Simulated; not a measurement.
# I12Cs4, a composed functional: a self-consistent calculation at fixed positions

Program: an electronic-structure code (development build), plane waves with its own PAW datasets. The cell matches entry 2310823 of the Crystallography Open Database, at 1.011 times its volume per atom.

## Input

Lengths are in Å, energies in eV and positions fractional. Keys for the starting density, mixing and convergence are left out.

```yaml
crystal:
  lattice:
    - [6.88489818, 0.0, 0.0]
    - [0.0, 10.01622213, 0.0]
    - [0.0, 0.0, 11.13025084]
  atoms:
    - { symbol: I, position: [0.25, 0.3598, 0.1641] }
    - { symbol: I, position: [0.25, 0.1402, 0.6641] }
    - { symbol: I, position: [0.75, 0.6402, 0.8359] }
    - { symbol: I, position: [0.75, 0.8598, 0.3359] }
    - { symbol: I, position: [0.25, 0.55, 0.3778] }
    - { symbol: I, position: [0.25, 0.95, 0.8778] }
    - { symbol: I, position: [0.75, 0.45, 0.6222] }
    - { symbol: I, position: [0.75, 0.05, 0.1222] }
    - { symbol: I, position: [0.25, 0.7367, 0.5697] }
    - { symbol: I, position: [0.25, 0.7633, 0.0697] }
    - { symbol: I, position: [0.75, 0.2633, 0.4303] }
    - { symbol: I, position: [0.75, 0.2367, 0.9303] }
    - { symbol: Cs, position: [0.25, 0.464, 0.8259] }
    - { symbol: Cs, position: [0.25, 0.036, 0.3259] }
    - { symbol: Cs, position: [0.75, 0.536, 0.1741] }
    - { symbol: Cs, position: [0.75, 0.964, 0.6741] }
kpoints:
  mp_grid: { grid: [3, 2, 2], shift: [0.5, 0.5, 0.0] }
magnetization:
  spin_polarized: false
scf:
  occupations: { method: fermi_dirac, width: 0.016 }
  lower_state_search: "off"
hamiltonian:
  pseudopotentials: { kind: paw }
  xc:
    exchange: { pbe: { weight: 1.0, kappa: 1.054, mu: 0.245 } }
    correlation: lda
basis:
  ecutwfc: 420
```

## Result

- Free energy: -114293.9605 eV per cell, -7143.3725 eV per atom (its zero depends on the PAW datasets)
- Energy extrapolated to zero smearing: -114293.9605 eV per cell
- Valence electrons: 240
- k-points at the start of the run: 4
- Spin: not polarised

Electrons near each atom are the smooth valence density's integral over a sphere (radii in Å: I 1.40, Cs 1.40). The spheres may overlap, only waves up to 11 Å⁻¹ are summed, and the values aren't ionic charges.

| Atom | Electrons |
|---|---|
| I 1 | 15.14 |
| I 2 | 15.14 |
| I 3 | 15.14 |
| I 4 | 15.14 |
| I 5 | 15.04 |
| I 6 | 15.04 |
| I 7 | 15.04 |
| I 8 | 15.04 |
| I 9 | 15.11 |
| I 10 | 15.11 |
| I 11 | 15.11 |
| I 12 | 15.11 |
| Cs 13 | 6.71 |
| Cs 14 | 6.71 |
| Cs 15 | 6.71 |
| Cs 16 | 6.71 |

Long-wave Fourier components of the smooth valence density, as its integral over the cell times exp(-iG·r), in electrons:

| h k l | d, Å | Re | Im |
|---|---|---|---|
| 0 1 1 | 7.445 | 13.6 | 0.00 |
| 0 1 -1 | 7.445 | 13.6 | 0.00 |
| 1 1 0 | 5.674 | 25.0 | 0.00 |
| 1 -1 0 | 5.674 | -25.0 | 0.00 |
| 0 0 2 | 5.565 | -2.76 | 0.00 |
| 1 1 1 | 5.055 | 44.7 | 0.00 |
| 1 1 -1 | 5.055 | -44.7 | 0.00 |
| 1 -1 1 | 5.055 | 44.7 | 0.00 |
| 1 -1 -1 | 5.055 | -44.7 | 0.00 |
| 0 2 0 | 5.008 | 0.11 | 0.00 |
| 0 1 2 | 4.865 | -8.18 | 0.00 |
| 0 1 -2 | 4.865 | 8.18 | 0.00 |
| 0 2 1 | 4.567 | 18.9 | 0.00 |
| 0 2 -1 | 4.567 | -18.9 | 0.00 |

This state isn't known to be the ground state.
